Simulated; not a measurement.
# SmN, PBE +U with spin-orbit coupling: a self-consistent calculation at fixed positions

Program: an electronic-structure code (development build), plane waves with its own PAW datasets. The cell is a known structure type with other elements put in, at an estimated volume. It was generated, and needn't be a real material.

## Input

Lengths are in Å, energies in eV and positions fractional. Keys for the starting density, mixing and convergence are left out.

```yaml
crystal:
  lattice:
    - [0.0, 2.45986182, 2.45986182]
    - [2.45986182, 0.0, 2.45986182]
    - [2.45986182, 2.45986182, 0.0]
  atoms:
    - { symbol: Sm, position: [0.0, 0.0, 0.0] }
    - { symbol: "N", position: [0.5, 0.5, 0.5] }
kpoints:
  mp_grid: { grid: [6, 6, 6], shift: [0.0, 0.0, 0.0] }
magnetization:
  noncollinear: true
  spin_orbit: true
scf:
  occupations: { method: fermi_dirac }
hamiltonian:
  pseudopotentials: { kind: paw_fr }
  xc: pbe
  hubbard:
    projectors: all-electron-ortho-atomic
    sites: [{ species: Sm, l: f, u_eff: 4.64 }]
basis:
  ecutwfc: 420
```

## Result

- Free energy: -8634.2112 eV per cell, -4317.1056 eV per atom (its zero depends on the PAW datasets)
- Energy extrapolated to zero smearing: -8634.1577 eV per cell
- Valence electrons: 21
- k-points at the start of the run: 112 (the crystal's symmetry wasn't imposed)
- Spin: spinor wavefunctions, with every site's spin moment under 0.01 μB

Electrons near each atom are the smooth valence density's integral over a sphere (radii in Å: Sm 1.40, N 1.02). The spheres may overlap, only waves up to 11 Å⁻¹ are summed, and the values aren't ionic charges.

| Atom | Electrons |
|---|---|
| Sm 1 | 13.85 |
| N 2 | 4.83 |

Eigenvalues of the Hubbard occupation matrices (spin and orbital together):

- Sm 1 4f: 0.01 0.01 0.01 0.01 0.01 0.01 0.02 0.02 0.60 0.60 0.98 0.98 0.99 0.99

Long-wave Fourier components of the smooth valence density, as its integral over the cell times exp(-iG·r), in electrons:

| h k l | d, Å | Re | Im |
|---|---|---|---|
| 0 0 1 | 2.840 | 4.86 | 0.00 |
| 0 1 0 | 2.840 | 4.86 | 0.00 |
| 1 0 0 | 2.840 | 4.86 | 0.00 |
| 1 1 1 | 2.840 | 4.84 | 0.00 |
| 0 1 1 | 2.460 | 9.81 | 0.00 |
| 1 0 1 | 2.460 | 9.81 | 0.00 |
| 1 1 0 | 2.460 | 9.81 | 0.00 |
| 0 1 -1 | 1.739 | 5.27 | 0.00 |
| 1 0 -1 | 1.739 | 5.27 | 0.00 |
| 1 1 2 | 1.739 | 5.28 | 0.00 |
| 1 2 1 | 1.739 | 5.28 | 0.00 |
| 1 -1 0 | 1.739 | 5.27 | 0.00 |
| 2 1 1 | 1.739 | 5.28 | 0.00 |
| 0 1 2 | 1.483 | 1.55 | 0.00 |

A later search on this cell and these settings reached a state 2130 meV per atom lower, so the state above isn't the ground state. An open f shell has many self-consistent states, and a run often ends in a higher one.
